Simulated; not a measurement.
# Cu2Fe2Cl8, r2SCAN: a self-consistent calculation at fixed positions

Program: an electronic-structure code (development build), plane waves with its own PAW datasets. The cell is disordered. It was generated, and needn't be a real material.

## Input

Lengths are in Å, energies in eV and positions fractional. Keys for the starting density, mixing and convergence are left out.

```yaml
crystal:
  lattice:
    - [6.477976, -0.137923, 1.156761]
    - [0.76796, 6.517653, -0.012965]
    - [-0.145644, -0.134584, 7.756756]
  atoms:
    - { symbol: Cu, position: [0.571981, 0.03414, 0.770706] }
    - { symbol: Cu, position: [0.517033, 0.137573, 0.23582] }
    - { symbol: Fe, position: [0.485885, 0.650437, 0.113924] }
    - { symbol: Fe, position: [0.816047, 0.779323, 0.406336] }
    - { symbol: Cl, position: [0.162483, 0.008411, 0.037011] }
    - { symbol: Cl, position: [0.143223, 0.029452, 0.647942] }
    - { symbol: Cl, position: [0.840802, 0.346346, 0.566678] }
    - { symbol: Cl, position: [0.847879, 0.319852, 0.965311] }
    - { symbol: Cl, position: [0.095039, 0.395821, 0.232931] }
    - { symbol: Cl, position: [0.26474, 0.422321, 0.852593] }
    - { symbol: Cl, position: [0.922772, 0.688538, 0.777417] }
    - { symbol: Cl, position: [0.439197, 0.513487, 0.499844] }
kpoints:
  mp_grid: { grid: [3, 3, 3], shift: [0.5, 0.5, 0.5] }
magnetization:
  spin_polarized: false
scf:
  occupations: { method: methfessel_paxton, width: 0.2774 }
  lower_state_search: "off"
hamiltonian:
  pseudopotentials: { kind: paw }
  xc: r2scan
basis:
  ecutwfc: 500
```

## Result

- Free energy: -30887.6429 eV per cell, -2573.9702 eV per atom (its zero depends on the PAW datasets)
- Energy extrapolated to zero smearing: -30887.6400 eV per cell
- Valence electrons: 126
- k-points at the start of the run: 14
- Spin: not polarised

Electrons near each atom are the smooth valence density's integral over a sphere (radii in Å: Cu 1.40, Fe 1.40, Cl 1.28). The spheres may overlap, only waves up to 11 Å⁻¹ are summed, and the values aren't ionic charges.

| Atom | Electrons |
|---|---|
| Cu 1 | 17.71 |
| Cu 2 | 17.74 |
| Fe 3 | 14.53 |
| Fe 4 | 14.54 |
| Cl 5 | 6.03 |
| Cl 6 | 5.98 |
| Cl 7 | 5.98 |
| Cl 8 | 6.02 |
| Cl 9 | 5.99 |
| Cl 10 | 6.01 |
| Cl 11 | 5.98 |
| Cl 12 | 6.00 |

Long-wave Fourier components of the smooth valence density, as its integral over the cell times exp(-iG·r), in electrons:

| h k l | d, Å | Re | Im |
|---|---|---|---|
| 0 0 1 | 7.657 | 4.81 | -5.49 |
| 0 1 0 | 6.529 | 10.4 | -3.55 |
| 1 0 0 | 6.468 | -24.1 | 12.7 |
| 1 0 1 | 5.385 | -12.3 | -1.80 |
| 0 1 -1 | 5.061 | -3.43 | -15.4 |
| 0 1 1 | 4.880 | 2.30 | 2.71 |
| 1 1 0 | 4.840 | -21.4 | 12.2 |
| 1 0 -1 | 4.591 | -9.99 | -23.8 |
| 1 -1 0 | 4.384 | -5.50 | 0.28 |
| 1 1 1 | 4.274 | 6.68 | -11.6 |
| 1 -1 1 | 4.044 | -12.7 | -2.56 |
| 1 1 -1 | 3.930 | 8.21 | -9.56 |
| 0 0 2 | 3.829 | -19.7 | -2.51 |
| 1 -1 -1 | 3.603 | -8.39 | 20.1 |

This state isn't known to be the ground state.
